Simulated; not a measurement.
# CrKP2S6, PBE: a self-consistent calculation at fixed positions

Program: an electronic-structure code (development build), plane waves with its own PAW datasets. The cell is a crystal's, with a point defect. It was generated, and needn't be a real material.

## Input

Lengths are in Å, energies in eV and positions fractional. Keys for the starting density, mixing and convergence are left out.

```yaml
crystal:
  lattice:
    - [4.336424, 4.971974, 0.023799]
    - [4.327381, -4.96394, 0.177785]
    - [0.74295, 0.101142, -6.477827]
  atoms:
    - { symbol: Cr, position: [0.510621, 0.502701, 0.991436] }
    - { symbol: K, position: [0.089023, 0.901885, 0.497395] }
    - { symbol: P, position: [0.043738, 0.358799, 0.926165] }
    - { symbol: P, position: [0.642016, 0.963955, 0.081305] }
    - { symbol: S, position: [0.824171, 0.486098, 0.754267] }
    - { symbol: S, position: [0.531834, 0.183195, 0.229677] }
    - { symbol: S, position: [0.510478, 0.851535, 0.816086] }
    - { symbol: S, position: [0.139917, 0.485965, 0.187149] }
    - { symbol: S, position: [0.323153, 0.366402, 0.710978] }
    - { symbol: S, position: [0.988772, 0.019398, 0.993801] }
kpoints:
  mp_grid: { grid: [3, 3, 3], shift: [0.0, 0.5, 0.0] }
magnetization:
  spin_polarized: false
scf:
  occupations: { method: fermi_dirac }
  lower_state_search: "off"
hamiltonian:
  pseudopotentials: { kind: paw }
  xc: pbe
basis:
  ecutwfc: 420
```

## Result

- Free energy: -11841.6453 eV per cell, -1184.1645 eV per atom (its zero depends on the PAW datasets)
- Energy extrapolated to zero smearing: -11841.4785 eV per cell
- Valence electrons: 69
- k-points at the start of the run: 14
- Spin: not polarised

Electrons near each atom are the smooth valence density's integral over a sphere (radii in Å: Cr 1.40, K 1.40, P 1.39, S 1.32). The spheres may overlap, only waves up to 11 Å⁻¹ are summed, and the values aren't ionic charges.

| Atom | Electrons |
|---|---|
| Cr 1 | 12.99 |
| K 2 | 7.78 |
| P 3 | 5.05 |
| P 4 | 5.01 |
| S 5 | 5.30 |
| S 6 | 5.48 |
| S 7 | 5.32 |
| S 8 | 5.38 |
| S 9 | 5.25 |
| S 10 | 5.29 |

Long-wave Fourier components of the smooth valence density, as its integral over the cell times exp(-iG·r), in electrons:

| h k l | d, Å | Re | Im |
|---|---|---|---|
| 0 1 0 | 6.519 | -8.34 | -3.34 |
| 1 0 0 | 6.510 | -6.60 | -3.40 |
| 0 0 1 | 6.491 | 20.5 | 5.51 |
| 1 -1 0 | 4.966 | 10.3 | 1.09 |
| 1 0 1 | 4.816 | -13.9 | 5.52 |
| 0 1 1 | 4.715 | -14.1 | -9.62 |
| 0 1 -1 | 4.493 | -9.13 | 1.29 |
| 1 0 -1 | 4.405 | -11.4 | 6.17 |
| 1 1 0 | 4.315 | 7.51 | 3.12 |
| 1 -1 1 | 4.005 | 6.59 | 16.5 |
| 1 -1 -1 | 3.886 | 8.07 | 7.02 |
| 1 1 1 | 3.754 | 12.6 | -2.66 |
| 1 1 -1 | 3.452 | -5.63 | -1.00 |
| 0 2 0 | 3.260 | 18.4 | 11.4 |

This state isn't known to be the ground state.
